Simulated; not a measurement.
# Ge2BaAl2, PBE: a self-consistent calculation at fixed positions

Program: an electronic-structure code (development build), plane waves with its own PAW datasets. The cell is strained, with displaced atoms. It was generated, and needn't be a real material.

## Input

Lengths are in Å, energies in eV and positions fractional. Keys for the starting density, mixing and convergence are left out.

```yaml
crystal:
  lattice:
    - [0.006459, 4.088868, 0.038888]
    - [4.20074, 0.006459, 0.011511]
    - [2.085099, 1.985159, -6.687026]
  atoms:
    - { symbol: Ge, position: [0.367378, 0.315694, 0.261057] }
    - { symbol: Ge, position: [0.653416, 0.6774, 0.738359] }
    - { symbol: Ba, position: [0.0369, 0.974499, 0.986613] }
    - { symbol: Al, position: [0.743512, 0.24386, 0.503211] }
    - { symbol: Al, position: [0.246028, 0.788741, 0.48681] }
kpoints:
  mp_grid: { grid: [5, 5, 3], shift: [0.5, 0.5, 0.5] }
magnetization:
  spin_polarized: false
scf:
  occupations: { method: fermi_dirac, width: 0.019 }
  lower_state_search: "off"
hamiltonian:
  pseudopotentials: { kind: paw }
  xc: pbe
basis:
  ecutwfc: 420
```

## Result

- Free energy: -15615.9337 eV per cell, -3123.1867 eV per atom (its zero depends on the PAW datasets)
- Energy extrapolated to zero smearing: -15615.9333 eV per cell
- Valence electrons: 44
- k-points at the start of the run: 38
- Spin: not polarised

Electrons near each atom are the smooth valence density's integral over a sphere (radii in Å: Ge 1.40, Ba 1.40, Al 1.40). The spheres may overlap, only waves up to 11 Å⁻¹ are summed, and the values aren't ionic charges.

| Atom | Electrons |
|---|---|
| Ge 1 | 13.14 |
| Ge 2 | 13.10 |
| Ba 3 | 7.41 |
| Al 4 | 2.14 |
| Al 5 | 2.19 |

Long-wave Fourier components of the smooth valence density, as its integral over the cell times exp(-iG·r), in electrons:

| h k l | d, Å | Re | Im |
|---|---|---|---|
| 0 0 1 | 6.711 | 1.56 | 0.52 |
| 0 1 0 | 4.015 | -3.99 | 0.60 |
| 0 1 1 | 4.003 | -14.9 | 0.83 |
| 1 0 0 | 3.932 | -8.93 | -0.28 |
| 1 0 1 | 3.891 | -11.5 | 0.29 |
| 0 0 2 | 3.356 | -15.0 | 0.72 |
| 0 1 -1 | 3.071 | 21.7 | 0.69 |
| 0 1 2 | 3.054 | 14.1 | 1.41 |
| 1 0 -1 | 3.047 | 19.5 | -2.18 |
| 1 0 2 | 2.990 | 17.6 | -1.09 |
| 1 1 1 | 2.934 | 20.1 | -0.67 |
| 1 -1 0 | 2.925 | 20.7 | -2.99 |
| 1 1 0 | 2.706 | -4.89 | 0.12 |
| 1 -1 -1 | 2.691 | 5.98 | -1.42 |

This state isn't known to be the ground state.
